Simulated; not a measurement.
# Bi4Cu4Te4, r2SCAN: a self-consistent calculation at fixed positions

Program: an electronic-structure code (development build), plane waves with its own PAW datasets. The cell is a known structure type with other elements put in, then strained and with its atoms displaced. It was generated, and needn't be a real material.

## Input

Lengths are in Å, energies in eV and positions fractional. Keys for the starting density, mixing and convergence are left out.

```yaml
crystal:
  lattice:
    - [6.123733, 0.032552, -0.18803]
    - [0.022031, 4.152874, -0.086291]
    - [-0.38894, -0.263735, 12.657468]
  atoms:
    - { symbol: Bi, position: [0.365935, 0.248947, 0.651671] }
    - { symbol: Bi, position: [0.122699, 0.741577, 0.14803] }
    - { symbol: Bi, position: [0.868254, 0.279746, 0.837814] }
    - { symbol: Bi, position: [0.619459, 0.757821, 0.347779] }
    - { symbol: Cu, position: [0.935437, 0.271924, 0.536165] }
    - { symbol: Cu, position: [0.581231, 0.75069, 0.037707] }
    - { symbol: Cu, position: [0.435765, 0.260063, 0.965262] }
    - { symbol: Cu, position: [0.080682, 0.741022, 0.464641] }
    - { symbol: Te, position: [0.181911, 0.264748, 0.373623] }
    - { symbol: Te, position: [0.323586, 0.747043, 0.875907] }
    - { symbol: Te, position: [0.671787, 0.260846, 0.120868] }
    - { symbol: Te, position: [0.820756, 0.759719, 0.618674] }
kpoints:
  mp_grid: { grid: [3, 4, 2], shift: [0.0, 0.0, 0.0] }
magnetization:
  spin_polarized: false
scf:
  occupations: { method: cold, width: 0.0246 }
  lower_state_search: "off"
hamiltonian:
  pseudopotentials: { kind: paw }
  xc: r2scan
basis:
  ecutwfc: 500
```

## Result

- Free energy: -104143.7769 eV per cell, -8678.6481 eV per atom (its zero depends on the PAW datasets)
- Energy extrapolated to zero smearing: -104143.7769 eV per cell
- Valence electrons: 200
- k-points at the start of the run: 14
- Spin: not polarised

Electrons near each atom are the smooth valence density's integral over a sphere (radii in Å: Bi 1.40, Cu 1.40, Te 1.40). The spheres may overlap, only waves up to 11 Å⁻¹ are summed, and the values aren't ionic charges.

| Atom | Electrons |
|---|---|
| Bi 1 | 12.63 |
| Bi 2 | 12.64 |
| Bi 3 | 12.64 |
| Bi 4 | 12.64 |
| Cu 5 | 18.83 |
| Cu 6 | 18.96 |
| Cu 7 | 18.96 |
| Cu 8 | 18.80 |
| Te 9 | 14.20 |
| Te 10 | 14.23 |
| Te 11 | 14.29 |
| Te 12 | 14.21 |

Long-wave Fourier components of the smooth valence density, as its integral over the cell times exp(-iG·r), in electrons:

| h k l | d, Å | Re | Im |
|---|---|---|---|
| 0 0 1 | 12.632 | -0.50 | 0.13 |
| 0 0 2 | 6.316 | 47.8 | -1.57 |
| 1 0 0 | 6.115 | -1.03 | -0.51 |
| 1 0 -1 | 5.641 | -58.1 | 1.83 |
| 1 0 1 | 5.377 | -58.8 | 4.02 |
| 1 0 -2 | 4.534 | -28.3 | 1.90 |
| 1 0 2 | 4.265 | 27.0 | -1.50 |
| 0 0 3 | 4.210 | -0.33 | -2.45 |
| 0 1 0 | 4.150 | -7.44 | 0.38 |
| 0 1 -1 | 3.992 | -15.3 | 0.55 |
| 0 1 1 | 3.896 | 15.2 | -0.30 |
| 1 0 -3 | 3.571 | -56.5 | 0.16 |
| 0 1 -2 | 3.536 | -2.49 | 3.63 |
| 1 1 0 | 3.448 | -3.85 | 0.80 |

This state isn't known to be the ground state.
